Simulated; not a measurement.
# ReCl6Cs2, a composed functional: a self-consistent calculation at fixed positions

Program: an electronic-structure code (development build), plane waves with its own PAW datasets. The cell is a known structure type with other elements put in, then strained and with its atoms displaced. It was generated, and needn't be a real material.

## Input

Lengths are in Å, energies in eV and positions fractional. Keys for the starting density, mixing and convergence are left out.

```yaml
crystal:
  lattice:
    - [7.268059, -0.160658, -0.071003]
    - [-3.773164, 6.265742, 0.136615]
    - [-0.055858, 0.091851, 5.606777]
  atoms:
    - { symbol: Re, position: [0.017337, 0.013502, 0.99439] }
    - { symbol: Cl, position: [0.300086, 0.162938, 0.179767] }
    - { symbol: Cl, position: [0.871624, 0.166697, 0.192801] }
    - { symbol: Cl, position: [0.861741, 0.69197, 0.214057] }
    - { symbol: Cl, position: [0.152117, 0.299126, 0.762584] }
    - { symbol: Cl, position: [0.158519, 0.829502, 0.792024] }
    - { symbol: Cl, position: [0.715323, 0.850915, 0.782512] }
    - { symbol: Cs, position: [0.347074, 0.69941, 0.326328] }
    - { symbol: Cs, position: [0.675127, 0.317462, 0.697964] }
kpoints:
  mp_grid: { grid: [3, 3, 3], shift: [0.5, 0.0, 0.0] }
magnetization:
  spin_polarized: false
scf:
  occupations: { method: fermi_dirac }
  lower_state_search: "off"
hamiltonian:
  pseudopotentials: { kind: paw }
  xc: { exchange: { pbe: 0.81, b88: 0.19 }, correlation: lyp }
basis:
  ecutwfc: 420
```

## Result

- Free energy: -28701.1616 eV per cell, -3189.0180 eV per atom (its zero depends on the PAW datasets)
- Energy extrapolated to zero smearing: -28701.0021 eV per cell
- Valence electrons: 75
- k-points at the start of the run: 14
- Spin: not polarised

Electrons near each atom are the smooth valence density's integral over a sphere (radii in Å: Re 1.40, Cl 1.28, Cs 1.40). The spheres may overlap, only waves up to 11 Å⁻¹ are summed, and the values aren't ionic charges.

| Atom | Electrons |
|---|---|
| Re 1 | 14.46 |
| Cl 2 | 6.59 |
| Cl 3 | 6.36 |
| Cl 4 | 6.32 |
| Cl 5 | 6.43 |
| Cl 6 | 6.29 |
| Cl 7 | 6.39 |
| Cs 8 | 6.68 |
| Cs 9 | 6.68 |

Long-wave Fourier components of the smooth valence density, as the integral over the cell of the density times exp(-iG·r), in electrons:

| h k l | d, Å | Re | Im |
|---|---|---|---|
| 1 -1 0 | 6.385 | 14.4 | -0.20 |
| 0 1 0 | 6.178 | 16.4 | -1.03 |
| 1 0 0 | 6.143 | 17.4 | -1.73 |
| 0 0 1 | 5.604 | 16.3 | 1.59 |
| 1 -1 -1 | 4.282 | 14.1 | -1.81 |
| 0 1 1 | 4.219 | 16.3 | -1.73 |
| 1 -1 1 | 4.144 | 15.0 | -1.78 |
| 1 0 1 | 4.141 | 12.9 | -0.85 |
| 1 0 -1 | 4.140 | 15.8 | -1.20 |
| 0 1 -1 | 4.086 | 12.6 | -2.88 |
| 1 -2 0 | 3.652 | 9.00 | 3.15 |
| 2 -1 0 | 3.631 | 10.1 | -0.86 |
| 1 1 0 | 3.517 | 9.16 | -2.63 |
| 2 -2 0 | 3.192 | -2.52 | 1.28 |

This state isn't known to be the ground state.
